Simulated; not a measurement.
# Os2Ga4, a composed functional: a self-consistent calculation at fixed positions

Program: an electronic-structure code (development build), plane waves with its own PAW datasets. The cell is strained, with displaced atoms. It was generated, and needn't be a real material.

## Input

Lengths are in Å, energies in eV and positions fractional. Keys for the starting density, mixing and convergence are left out.

```yaml
crystal:
  lattice:
    - [0.063104, 4.815596, -0.01169]
    - [-0.101524, -2.418584, 4.340497]
    - [4.11475, 2.462661, -0.071778]
  atoms:
    - { symbol: Os, position: [0.026889, 0.019961, 0.022648], spin: 2.0 }
    - { symbol: Os, position: [0.255287, 0.476044, 0.465637], spin: 2.0 }
    - { symbol: Ga, position: [0.640986, 0.031287, 0.711694], spin: 0.0 }
    - { symbol: Ga, position: [0.34369, 0.004723, 0.291757], spin: 0.0 }
    - { symbol: Ga, position: [0.578164, 0.488318, 0.819308], spin: 0.0 }
    - { symbol: Ga, position: [0.898415, 0.487034, 0.182396], spin: 0.0 }
kpoints:
  mp_grid: { grid: [3, 3, 3], shift: [0, 0, 0] }
magnetization:
  spin_polarized: true
scf:
  occupations: { method: fermi_dirac }
hamiltonian:
  pseudopotentials: { kind: paw }
  xc:
    exchange: hjs_pbesol
    correlation: pbesol
    exx: { coeff: 0.254, omega: 0.292 }
basis:
  ecutwfc: 420
```

## Result

The hybrid ran on the mesh above. Its free energy and density were then corrected to a 5×4×5 mesh, by adding the change that a PBEsol run showed between the two meshes.

- Free energy: -37595.2839 eV per cell, -6265.8807 eV per atom (its zero depends on the PAW datasets)
- Valence electrons: 84
- k-points at the start of the run: 14
- Spin: collinear, with every site's spin moment under 0.01 μB

Electrons near each atom are the smooth valence density's integral over a sphere (radii in Å: Os 1.40, Ga 1.40). The spheres may overlap, only waves up to 11 Å⁻¹ are summed, and the values aren't ionic charges.

| Atom | Electrons |
|---|---|
| Os 1 | 15.02 |
| Os 2 | 14.97 |
| Ga 3 | 12.53 |
| Ga 4 | 12.63 |
| Ga 5 | 12.54 |
| Ga 6 | 12.52 |

Long-wave Fourier components of the smooth valence density, as its integral over the cell times exp(-iG·r), in electrons:

| h k l | d, Å | Re | Im |
|---|---|---|---|
| 0 1 0 | 4.333 | -0.10 | -7.43 |
| 0 0 1 | 4.080 | 3.66 | -4.19 |
| 1 -1 1 | 3.807 | 0.10 | -3.84 |
| 1 0 1 | 3.746 | -3.50 | -4.02 |
| 1 0 0 | 3.724 | -2.29 | -2.70 |
| 1 -1 0 | 3.688 | -0.18 | -2.58 |
| 0 1 -1 | 3.019 | 4.89 | -0.47 |
| 0 1 1 | 2.924 | 6.38 | 0.67 |
| 2 -1 1 | 2.407 | -0.72 | -0.30 |
| 1 -2 1 | 2.402 | -0.61 | -4.34 |
| 1 1 0 | 2.375 | -1.30 | -3.12 |
| 1 1 1 | 2.357 | -3.80 | 0.00 |
| 1 -2 0 | 2.348 | -5.75 | -0.55 |
| 1 -1 2 | 2.327 | 19.3 | 21.7 |

This state isn't known to be the ground state.
